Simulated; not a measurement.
# CsF3Pb, a composed functional: a self-consistent calculation at fixed positions

Program: an electronic-structure code (development build), plane waves with its own PAW datasets. The cell is strained, with displaced atoms. It was generated, and needn't be a real material.

## Input

Lengths are in Å, energies in eV and positions fractional. Keys for the starting density, mixing and convergence are left out.

```yaml
crystal:
  lattice:
    - [4.773293, -0.010875, -0.040022]
    - [-0.010875, 4.905844, -0.025897]
    - [-0.040022, -0.025897, 4.891843]
  atoms:
    - { symbol: Cs, position: [0.495518, 0.499035, 0.504132] }
    - { symbol: F, position: [0.502999, 0.997545, 0.992895] }
    - { symbol: F, position: [0.002645, 0.493473, 0.991676] }
    - { symbol: F, position: [0.00118, 0.003295, 0.486822] }
    - { symbol: Pb, position: [0.998064, 0.99883, 0.999796] }
kpoints:
  mp_grid: { grid: [4, 4, 4], shift: [0.5, 0.0, 0.0] }
magnetization:
  spin_polarized: false
scf:
  occupations: { method: fermi_dirac }
  lower_state_search: "off"
hamiltonian:
  pseudopotentials: { kind: paw }
  xc: { exchange: { slater: 0.34, rpw86: 0.66 }, correlation: lyp }
basis:
  ecutwfc: 420
```

## Result

- Free energy: -19856.4540 eV per cell, -3971.2908 eV per atom (its zero depends on the PAW datasets)
- Energy extrapolated to zero smearing: -19856.4540 eV per cell
- Valence electrons: 44
- k-points at the start of the run: 32
- Spin: not polarised

Electrons near each atom are the smooth valence density's integral over a sphere (radii in Å: Cs 1.40, F 0.96, Pb 1.40). The spheres may overlap, only waves up to 11 Å⁻¹ are summed, and the values aren't ionic charges.

| Atom | Electrons |
|---|---|
| Cs 1 | 6.63 |
| F 2 | 6.65 |
| F 3 | 6.64 |
| F 4 | 6.64 |
| Pb 5 | 11.82 |

Long-wave Fourier components of the smooth valence density, as the integral over the cell of the density times exp(-iG·r), in electrons:

| h k l | d, Å | Re | Im |
|---|---|---|---|
| 0 1 0 | 4.906 | 11.4 | -0.26 |
| 0 0 1 | 4.891 | 11.4 | 0.27 |
| 1 0 0 | 4.773 | 11.3 | -0.07 |
| 0 1 -1 | 3.482 | 6.44 | 0.68 |
| 0 1 1 | 3.445 | 6.33 | -0.55 |
| 1 0 -1 | 3.445 | 6.33 | 0.78 |
| 1 -1 0 | 3.429 | 6.28 | 0.73 |
| 1 1 0 | 3.413 | 6.22 | 0.00 |
| 1 0 1 | 3.388 | 6.17 | -0.26 |
| 1 1 -1 | 2.825 | -11.6 | 0.96 |
| 1 -1 -1 | 2.814 | -11.5 | 1.26 |
| 1 -1 1 | 2.802 | -11.5 | -0.48 |
| 1 1 1 | 2.774 | -11.4 | -0.78 |
| 0 2 0 | 2.453 | 22.1 | 0.47 |

This state isn't known to be the ground state.
